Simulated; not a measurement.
# Ce2Sn2Au2, r2SCAN: a self-consistent calculation at fixed positions

Program: an electronic-structure code (development build), plane waves with its own PAW datasets. The cell matches entry 7209380 of the Crystallography Open Database, at 0.999 times its volume per atom.

## Input

Lengths are in Å, energies in eV and positions fractional. Keys for the starting density, mixing and convergence are left out.

```yaml
crystal:
  lattice:
    - [2.362436, 4.091858, 0.0]
    - [-2.362436, 4.091858, 0.0]
    - [0.0, 0.0, 7.712527]
  atoms:
    - { symbol: Ce, position: [0.0, 0.0, 0.02326] }
    - { symbol: Ce, position: [0.0, 0.0, 0.52326] }
    - { symbol: Sn, position: [0.6667, 0.6666, 0.8014] }
    - { symbol: Sn, position: [0.3334, 0.3333, 0.3014] }
    - { symbol: Au, position: [0.6667, 0.6666, 0.22] }
    - { symbol: Au, position: [0.3334, 0.3333, 0.72] }
kpoints:
  mp_grid: { grid: [5, 5, 3], shift: [0.0, 0.0, 0.0] }
magnetization:
  spin_polarized: false
scf:
  occupations: { method: fermi_dirac, width: 0.0168 }
  lower_state_search: standard
hamiltonian:
  pseudopotentials: { kind: paw }
  xc: r2scan
basis:
  ecutwfc: 500
```

## Result

- Free energy: -51588.0322 eV per cell, -8598.0054 eV per atom (its zero depends on the PAW datasets)
- Energy extrapolated to zero smearing: -51588.0193 eV per cell
- Valence electrons: 90
- k-points at the start of the run: 24
- Spin: not polarised

Electrons near each atom are the smooth valence density's integral over a sphere (radii in Å: Ce 1.40, Sn 1.40, Au 1.40). The spheres may overlap, only waves up to 11 Å⁻¹ are summed, and the values aren't ionic charges.

| Atom | Electrons |
|---|---|
| Ce 1 | 9.28 |
| Ce 2 | 9.28 |
| Sn 3 | 12.40 |
| Sn 4 | 12.40 |
| Au 5 | 17.95 |
| Au 6 | 17.95 |

Long-wave Fourier components of the smooth valence density, as its integral over the cell times exp(-iG·r), in electrons:

| h k l | d, Å | Re | Im |
|---|---|---|---|
| 0 1 0 | 4.092 | -11.1 | -0.01 |
| 1 0 0 | 4.092 | -11.1 | 0.01 |
| 1 1 0 | 4.092 | -11.1 | 0.00 |
| 0 0 2 | 3.856 | -29.6 | -2.24 |
| 0 1 1 | 3.615 | 7.51 | 9.63 |
| 0 1 -1 | 3.615 | -7.51 | 9.63 |
| 1 0 1 | 3.615 | 7.51 | 9.63 |
| 1 0 -1 | 3.615 | -7.51 | 9.63 |
| 1 1 1 | 3.615 | -7.51 | -9.63 |
| 1 1 -1 | 3.615 | 7.51 | -9.63 |
| 0 1 2 | 2.806 | 24.0 | -2.92 |
| 0 1 -2 | 2.806 | 24.0 | 2.93 |
| 1 0 2 | 2.806 | 24.0 | -2.93 |
| 1 0 -2 | 2.806 | 24.0 | 2.92 |

This state isn't known to be the ground state.
